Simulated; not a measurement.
# Hg2Sm2Bi2Se6, PBE: a self-consistent calculation at fixed positions

Program: an electronic-structure code (development build), plane waves with its own PAW datasets. The cell is a known structure type with other elements put in, at an estimated volume. It was generated, and needn't be a real material.

## Input

Lengths are in Å, energies in eV and positions fractional. Keys for the starting density, mixing and convergence are left out.

```yaml
crystal:
  lattice:
    - [4.177215, 0.0, 0.0]
    - [2.088607, -7.717523, 0.0]
    - [0.0, 0.0, -10.834197]
  atoms:
    - { symbol: Hg, position: [0.45454, 0.09092, 0.75] }
    - { symbol: Hg, position: [0.54546, 0.90908, 0.25] }
    - { symbol: Sm, position: [0.0, 0.0, 0.0] }
    - { symbol: Sm, position: [0.0, 0.0, 0.5] }
    - { symbol: Bi, position: [0.74311, 0.51378, 0.75] }
    - { symbol: Bi, position: [0.25689, 0.48622, 0.25] }
    - { symbol: Se, position: [0.37732, 0.24536, 0.95434] }
    - { symbol: Se, position: [0.62268, 0.75464, 0.45434] }
    - { symbol: Se, position: [0.62268, 0.75464, 0.04566] }
    - { symbol: Se, position: [0.37732, 0.24536, 0.54566] }
    - { symbol: Se, position: [0.06084, 0.87832, 0.75] }
    - { symbol: Se, position: [0.93916, 0.12168, 0.25] }
kpoints:
  mp_grid: { grid: [5, 3, 2], shift: [0.0, 0.0, 0.0] }
magnetization:
  spin_polarized: false
scf:
  occupations: { method: fermi_dirac }
  lower_state_search: "off"
hamiltonian:
  pseudopotentials: { kind: paw }
  xc: pbe
basis:
  ecutwfc: 420
```

## Result

- Free energy: -101720.7154 eV per cell, -8476.7263 eV per atom (its zero depends on the PAW datasets)
- Energy extrapolated to zero smearing: -101719.8241 eV per cell
- Valence electrons: 198
- k-points at the start of the run: 16
- Spin: not polarised

Electrons near each atom are the smooth valence density's integral over a sphere (radii in Å: Hg 1.40, Sm 1.40, Bi 1.40, Se 1.40). The spheres may overlap, only waves up to 11 Å⁻¹ are summed, and the values aren't ionic charges.

| Atom | Electrons |
|---|---|
| Hg 1 | 18.78 |
| Hg 2 | 18.78 |
| Sm 3 | 13.74 |
| Sm 4 | 13.74 |
| Bi 5 | 12.53 |
| Bi 6 | 12.53 |
| Se 7 | 15.04 |
| Se 8 | 15.04 |
| Se 9 | 15.04 |
| Se 10 | 15.04 |
| Se 11 | 15.06 |
| Se 12 | 15.06 |

Long-wave Fourier components of the smooth valence density, as its integral over the cell times exp(-iG·r), in electrons:

| h k l | d, Å | Re | Im |
|---|---|---|---|
| 0 1 0 | 7.718 | 56.2 | 0.00 |
| 0 1 1 | 6.286 | 13.3 | 0.00 |
| 0 1 -1 | 6.286 | -13.3 | 0.00 |
| 0 0 2 | 5.417 | -13.0 | 0.00 |
| 0 1 2 | 4.434 | 0.18 | 0.00 |
| 0 1 -2 | 4.434 | 0.18 | 0.00 |
| 1 0 0 | 4.032 | -21.0 | 0.00 |
| 1 1 0 | 4.032 | -21.0 | 0.00 |
| 0 2 0 | 3.859 | 3.99 | 0.00 |
| 1 0 1 | 3.779 | 8.12 | 0.00 |
| 1 0 -1 | 3.779 | -8.12 | 0.00 |
| 1 1 1 | 3.779 | -8.12 | 0.00 |
| 1 1 -1 | 3.779 | 8.12 | 0.00 |
| 0 2 1 | 3.635 | 5.67 | 0.00 |

This state isn't known to be the ground state.
